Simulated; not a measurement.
# Ti2Ge2Nd2, r2SCAN +U: a self-consistent calculation at fixed positions

Program: an electronic-structure code (development build), plane waves with its own PAW datasets. The cell is strained, with displaced atoms. It was generated, and needn't be a real material.

## Input

Lengths are in Å, energies in eV and positions fractional. Keys for the starting density, mixing and convergence are left out.

```yaml
crystal:
  lattice:
    - [4.135411, 0.005169, -0.061047]
    - [0.005169, 4.135796, 0.034957]
    - [-0.11639, 0.066647, 7.827249]
  atoms:
    - { symbol: Ti, position: [0.744744, 0.26336, 0.986365] }
    - { symbol: Ti, position: [0.278541, 0.713796, 0.995] }
    - { symbol: Ge, position: [0.227633, 0.235718, 0.244866] }
    - { symbol: Ge, position: [0.793756, 0.749526, 0.76551] }
    - { symbol: Nd, position: [0.246922, 0.230001, 0.633729] }
    - { symbol: Nd, position: [0.775899, 0.708567, 0.342871] }
kpoints:
  mp_grid: { grid: [4, 4, 3], shift: [0.5, 0.0, 0.0] }
magnetization:
  spin_polarized: false
scf:
  occupations: { method: fermi_dirac, width: 0.0605 }
hamiltonian:
  pseudopotentials: { kind: paw }
  xc: r2scan
  hubbard:
    projectors: all-electron-ortho-atomic
    sites:
      - { species: Nd, l: f, u_eff: 5.36 }
      - { species: Ti, l: d, u_eff: 5.17 }
basis:
  ecutwfc: 500
```

## Result

- Free energy: -28289.9203 eV per cell, -4714.9867 eV per atom (its zero depends on the PAW datasets)
- Energy extrapolated to zero smearing: -28289.8787 eV per cell
- Valence electrons: 80
- k-points at the start of the run: 24
- Spin: not polarised

Electrons near each atom are the smooth valence density's integral over a sphere (radii in Å: Ti 1.40, Ge 1.40, Nd 1.40). The spheres may overlap, only waves up to 11 Å⁻¹ are summed, and the values aren't ionic charges.

| Atom | Electrons |
|---|---|
| Ti 1 | 10.77 |
| Ti 2 | 10.72 |
| Ge 3 | 13.24 |
| Ge 4 | 13.27 |
| Nd 5 | 11.67 |
| Nd 6 | 11.67 |

Eigenvalues of the Hubbard occupation matrices (for one spin):

- Ti 1 3d: 0.08 0.10 0.14 0.16 0.85
- Ti 2 3d: 0.09 0.11 0.16 0.23 0.70
- Nd 5 4f: 0.00 0.00 0.00 0.01 0.01 0.81 0.97
- Nd 6 4f: 0.00 0.00 0.01 0.01 0.01 0.80 0.97

Long-wave Fourier components of the smooth valence density, as its integral over the cell times exp(-iG·r), in electrons:

| h k l | d, Å | Re | Im |
|---|---|---|---|
| 0 0 1 | 7.824 | 8.68 | 0.11 |
| 0 1 0 | 4.135 | -3.03 | -0.40 |
| 1 0 0 | 4.134 | 4.43 | -0.32 |
| 0 0 2 | 3.912 | -9.44 | 2.87 |
| 1 0 -1 | 3.701 | 6.36 | 1.39 |
| 0 1 1 | 3.682 | -10.5 | 3.09 |
| 0 1 -1 | 3.631 | 6.35 | 0.26 |
| 1 0 1 | 3.611 | -11.0 | 2.16 |
| 1 1 0 | 2.928 | -17.2 | -1.19 |
| 1 -1 0 | 2.920 | 17.7 | -3.47 |
| 1 0 -2 | 2.885 | 9.22 | -2.39 |
| 0 1 2 | 2.866 | -15.8 | -4.29 |
| 0 1 -2 | 2.818 | 10.6 | 0.76 |
| 1 0 2 | 2.800 | -20.3 | -0.01 |

This state isn't known to be the ground state.
